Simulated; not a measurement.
# O9C3Ca2Na2, r2SCAN: a self-consistent calculation at fixed positions

Program: an electronic-structure code (development build), plane waves with its own PAW datasets. The cell is strained, with displaced atoms. It was generated, and needn't be a real material.

## Input

Lengths are in Å, energies in eV and positions fractional. Keys for the starting density, mixing and convergence are left out.

```yaml
crystal:
  lattice:
    - [-4.976186, -0.043532, -0.015648]
    - [-0.037237, -5.531357, 3.690864]
    - [0.059668, 5.528898, 3.687045]
  atoms:
    - { symbol: O, position: [0.495874, 0.86807, 0.264045] }
    - { symbol: O, position: [0.49494, 0.303305, 0.890195] }
    - { symbol: O, position: [0.260303, 0.865314, 0.555023] }
    - { symbol: O, position: [0.700572, 0.533987, 0.852745] }
    - { symbol: O, position: [0.738648, 0.85091, 0.564228] }
    - { symbol: O, position: [0.263863, 0.573625, 0.864475] }
    - { symbol: C, position: [0.498954, 0.880797, 0.468486] }
    - { symbol: C, position: [0.512903, 0.460848, 0.875745] }
    - { symbol: O, position: [0.006547, 0.048588, 0.061728] }
    - { symbol: O, position: [0.014855, 0.191462, 0.428561] }
    - { symbol: O, position: [0.988506, 0.442869, 0.232633] }
    - { symbol: C, position: [0.986287, 0.216704, 0.241182] }
    - { symbol: Ca, position: [0.990989, 0.193969, 0.77817] }
    - { symbol: Ca, position: [0.03336, 0.784797, 0.207543] }
    - { symbol: Na, position: [0.49809, 0.917419, 0.934838] }
    - { symbol: Na, position: [0.011205, 0.622025, 0.622408] }
kpoints:
  mp_grid: { grid: [4, 3, 3], shift: [0.0, 0.5, 0.5] }
magnetization:
  spin_polarized: false
scf:
  occupations: { method: cold, width: 0.0893 }
  lower_state_search: "off"
hamiltonian:
  pseudopotentials: { kind: paw }
  xc: r2scan
basis:
  ecutwfc: 500
```

## Result

- Free energy: -12499.8708 eV per cell, -781.2419 eV per atom (its zero depends on the PAW datasets)
- Energy extrapolated to zero smearing: -12499.8708 eV per cell
- Valence electrons: 104
- k-points at the start of the run: 19
- Spin: not polarised

Electrons near each atom are the smooth valence density's integral over a sphere (radii in Å: O 0.95, C 1.06, Ca 1.40, Na 1.40). The spheres may overlap, only waves up to 11 Å⁻¹ are summed, and the values aren't ionic charges.

| Atom | Electrons |
|---|---|
| O 1 | 5.91 |
| O 2 | 6.34 |
| O 3 | 5.91 |
| O 4 | 6.34 |
| O 5 | 5.84 |
| O 6 | 5.84 |
| C 7 | 5.20 |
| C 8 | 7.37 |
| O 9 | 5.99 |
| O 10 | 5.91 |
| O 11 | 5.68 |
| C 12 | 5.13 |
| Ca 13 | 8.39 |
| Ca 14 | 8.51 |
| Na 15 | 8.27 |
| Na 16 | 8.57 |

Long-wave Fourier components of the smooth valence density, as the integral over the cell of the density times exp(-iG·r), in electrons:

| h k l | d, Å | Re | Im |
|---|---|---|---|
| 0 1 0 | 6.139 | 6.09 | 10.7 |
| 0 0 1 | 6.135 | 5.78 | 8.15 |
| 0 1 -1 | 5.529 | -9.32 | 2.01 |
| 1 0 0 | 4.976 | 14.7 | -2.35 |
| 1 0 -1 | 3.893 | -10.2 | 10.6 |
| 1 1 0 | 3.874 | -2.16 | -11.4 |
| 1 -1 0 | 3.857 | -8.09 | 8.72 |
| 1 0 1 | 3.837 | -13.1 | -10.6 |
| 1 1 -1 | 3.731 | 13.5 | -1.33 |
| 0 1 1 | 3.689 | -1.81 | -18.6 |
| 1 -1 1 | 3.667 | 8.68 | 2.14 |
| 0 2 -1 | 3.299 | 0.16 | -5.76 |
| 0 1 -2 | 3.297 | -1.67 | 11.3 |
| 0 2 0 | 3.070 | -0.79 | 8.09 |

This state isn't known to be the ground state.
